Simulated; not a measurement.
# TbRuB5Ga, PBEsol: a self-consistent calculation at fixed positions

Program: an electronic-structure code (development build), plane waves with its own PAW datasets. The cell is a crystal's, with a point defect. It was generated, and needn't be a real material.

## Input

Lengths are in Å, energies in eV and positions fractional. Keys for the starting density, mixing and convergence are left out.

```yaml
crystal:
  lattice:
    - [3.765621, -0.036306, -0.021052]
    - [-0.036306, 3.570214, -0.034245]
    - [-0.034036, -0.055365, 6.001898]
  atoms:
    - { symbol: Tb, position: [0.954418, 0.999909, 0.971072] }
    - { symbol: Ru, position: [0.012034, 0.018162, 0.496059] }
    - { symbol: B, position: [0.531192, 0.446725, 0.030119] }
    - { symbol: B, position: [0.940472, 0.50018, 0.278597] }
    - { symbol: B, position: [0.495346, 0.047967, 0.312856] }
    - { symbol: B, position: [0.056468, 0.523003, 0.720073] }
    - { symbol: B, position: [0.502549, 0.010144, 0.717005] }
    - { symbol: Ga, position: [0.464799, 0.425828, 0.455171] }
kpoints:
  mp_grid: { grid: [5, 5, 3], shift: [0.5, 0.5, 0.0] }
magnetization:
  spin_polarized: false
scf:
  occupations: { method: fermi_dirac }
  lower_state_search: "off"
hamiltonian:
  pseudopotentials: { kind: paw }
  xc: pbesol
basis:
  ecutwfc: 420
```

## Result

- Free energy: -20146.8414 eV per cell, -2518.3552 eV per atom (its zero depends on the PAW datasets)
- Energy extrapolated to zero smearing: -20146.5343 eV per cell
- Valence electrons: 63
- k-points at the start of the run: 38
- Spin: not polarised

Electrons near each atom are the smooth valence density's integral over a sphere (radii in Å: Tb 1.40, Ru 1.40, B 1.15, Ga 1.40). The spheres may overlap, only waves up to 11 Å⁻¹ are summed, and the values aren't ionic charges.

| Atom | Electrons |
|---|---|
| Tb 1 | 17.51 |
| Ru 2 | 16.06 |
| B 3 | 2.51 |
| B 4 | 2.88 |
| B 5 | 3.48 |
| B 6 | 2.81 |
| B 7 | 2.76 |
| Ga 8 | 13.63 |

Long-wave Fourier components of the smooth valence density, as its integral over the cell times exp(-iG·r), in electrons:

| h k l | d, Å | Re | Im |
|---|---|---|---|
| 0 0 1 | 6.001 | -8.74 | -0.92 |
| 1 0 0 | 3.765 | 12.7 | 1.17 |
| 0 1 0 | 3.569 | 13.8 | -6.67 |
| 1 0 -1 | 3.206 | 9.40 | 1.83 |
| 1 0 1 | 3.173 | 8.82 | 11.1 |
| 0 1 -1 | 3.094 | 9.95 | 0.29 |
| 0 1 1 | 3.042 | 6.31 | 9.36 |
| 0 0 2 | 3.000 | 24.7 | 9.59 |
| 1 -1 0 | 2.616 | 23.2 | 0.04 |
| 1 1 0 | 2.565 | 21.2 | 7.21 |
| 1 -1 1 | 2.404 | -6.52 | 3.04 |
| 1 -1 -1 | 2.393 | -2.80 | 4.86 |
| 1 1 -1 | 2.377 | -3.21 | -0.44 |
| 1 0 -2 | 2.360 | 8.51 | 1.17 |

This state isn't known to be the ground state.
